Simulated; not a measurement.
# LiSn4InAs3, r2SCAN: a self-consistent calculation at fixed positions

Program: an electronic-structure code (development build), plane waves with its own PAW datasets. The cell is a stack of two films. It was generated, and needn't be a real material.

## Input

Lengths are in Å, energies in eV and positions fractional. Keys for the starting density, mixing and convergence are left out.

```yaml
crystal:
  lattice:
    - [4.560682, -0.027087, -0.015233]
    - [2.256883, 3.907813, -0.046829]
    - [-0.049067, -0.145842, 14.706697]
  atoms:
    - { symbol: Li, position: [0.688288, 0.393775, 0.216619] }
    - { symbol: Sn, position: [0.073176, 0.651213, 0.087529] }
    - { symbol: In, position: [0.425016, 0.954424, 0.150075] }
    - { symbol: Sn, position: [0.184089, 0.171782, 0.399183] }
    - { symbol: Sn, position: [0.437063, 0.510658, 0.612271] }
    - { symbol: Sn, position: [0.790023, 0.911959, 0.830652] }
    - { symbol: As, position: [0.569076, 0.479714, 0.472574] }
    - { symbol: As, position: [0.765146, 0.88279, 0.669711] }
    - { symbol: As, position: [0.148035, 0.164438, 0.881303] }
kpoints:
  mp_grid: { grid: [5, 5, 2], shift: [0.5, 0.5, 0.0] }
magnetization:
  spin_polarized: false
scf:
  occupations: { method: fermi_dirac }
  lower_state_search: "off"
hamiltonian:
  pseudopotentials: { kind: paw }
  xc: r2scan
basis:
  ecutwfc: 500
```

## Result

- Free energy: -44561.5468 eV per cell, -4951.2830 eV per atom (its zero depends on the PAW datasets)
- Energy extrapolated to zero smearing: -44561.4950 eV per cell
- Valence electrons: 117
- k-points at the start of the run: 26
- Spin: not polarised

Electrons near each atom are the smooth valence density's integral over a sphere (radii in Å: Li 1.40, Sn 1.40, In 1.40, As 1.40). The spheres may overlap, only waves up to 11 Å⁻¹ are summed, and the values aren't ionic charges.

| Atom | Electrons |
|---|---|
| Li 1 | 2.60 |
| Sn 2 | 12.26 |
| In 3 | 11.60 |
| Sn 4 | 12.09 |
| Sn 5 | 12.56 |
| Sn 6 | 12.36 |
| As 7 | 14.48 |
| As 8 | 14.21 |
| As 9 | 13.97 |

Long-wave Fourier components of the smooth valence density, as its integral over the cell times exp(-iG·r), in electrons:

| h k l | d, Å | Re | Im |
|---|---|---|---|
| 0 0 1 | 14.704 | -5.81 | 12.8 |
| 0 0 2 | 7.352 | 5.59 | -6.41 |
| 0 0 3 | 4.901 | -20.0 | -11.0 |
| 1 0 0 | 3.963 | -5.27 | -2.85 |
| 1 1 0 | 3.922 | -6.49 | 2.23 |
| 0 1 0 | 3.921 | 7.68 | 2.90 |
| 1 0 1 | 3.830 | 4.56 | -4.14 |
| 1 0 -1 | 3.822 | 40.1 | -12.5 |
| 0 1 -1 | 3.807 | 24.3 | -1.96 |
| 1 1 -1 | 3.804 | -2.10 | 3.21 |
| 1 1 1 | 3.774 | -36.0 | 4.05 |
| 0 1 1 | 3.769 | 13.8 | 16.3 |
| 0 0 4 | 3.676 | -39.5 | 12.3 |
| 1 0 2 | 3.494 | 2.82 | 4.19 |

This state isn't known to be the ground state.
